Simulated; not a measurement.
# Si2Te4, r2SCAN: a self-consistent calculation at fixed positions

Program: an electronic-structure code (development build), plane waves with its own PAW datasets. The cell is a slab in vacuum. It was generated, and needn't be a real material.

## Input

Lengths are in Å, energies in eV and positions fractional. Keys for the starting density, mixing and convergence are left out.

```yaml
crystal:
  lattice:
    - [4.404807, 0.0, 0.0]
    - [-2.169341, 3.817871, 0.0]
    - [0.0, 0.0, 27.78007197]
  atoms:
    - { symbol: Si, position: [0.990292, 0.974273, 0.37911928] }
    - { symbol: Si, position: [0.966982, 0.979343, 0.6294556] }
    - { symbol: Te, position: [0.311648, 0.646593, 0.44727994] }
    - { symbol: Te, position: [0.319451, 0.663781, 0.69402527] }
    - { symbol: Te, position: [0.673405, 0.339645, 0.30597473] }
    - { symbol: Te, position: [0.657619, 0.33009, 0.56363346] }
kpoints:
  mp_grid: { grid: [5, 5, 1], shift: [0.0, 0.0, 0.0] }
magnetization:
  spin_polarized: false
scf:
  occupations: { method: fermi_dirac }
  lower_state_search: "off"
hamiltonian:
  pseudopotentials: { kind: paw }
  xc: r2scan
efield:
  axis: 3
  dipole_correction: true
  amplitude: 0.136
basis:
  ecutwfc: 500
```

## Result

- Free energy: -29253.0883 eV per cell, -4875.5147 eV per atom (its zero depends on the PAW datasets)
- Energy extrapolated to zero smearing: -29252.9749 eV per cell
- Valence electrons: 72
- k-points at the start of the run: 13
- Spin: not polarised

Electrons near each atom are the smooth valence density's integral over a sphere (radii in Å: Si 1.40, Te 1.40). The spheres may overlap, only waves up to 11 Å⁻¹ are summed, and the values aren't ionic charges.

| Atom | Electrons |
|---|---|
| Si 1 | 2.53 |
| Si 2 | 2.59 |
| Te 3 | 13.86 |
| Te 4 | 13.88 |
| Te 5 | 13.85 |
| Te 6 | 13.87 |

Long-wave Fourier components of the smooth valence density, as its integral over the cell times exp(-iG·r), in electrons:

| h k l | d, Å | Re | Im |
|---|---|---|---|
| 0 0 1 | 27.780 | -46.1 | 1.14 |
| 0 0 2 | 13.890 | -0.64 | -1.58 |
| 0 0 3 | 9.260 | 17.3 | 1.04 |
| 0 0 4 | 6.945 | 1.61 | 0.22 |
| 0 0 5 | 5.556 | -15.8 | -1.67 |
| 0 0 6 | 4.630 | -1.37 | 2.97 |
| 0 0 7 | 3.969 | 30.4 | -4.08 |
| 1 0 0 | 3.830 | -17.0 | -0.80 |
| 0 1 0 | 3.818 | -20.7 | -0.29 |
| 1 -1 0 | 3.801 | -19.5 | -0.68 |
| 1 0 1 | 3.794 | 22.3 | 0.39 |
| 1 0 -1 | 3.794 | -0.85 | 1.49 |
| 0 1 1 | 3.782 | 2.01 | 0.61 |
| 0 1 -1 | 3.782 | 24.1 | -0.14 |

This state isn't known to be the ground state.
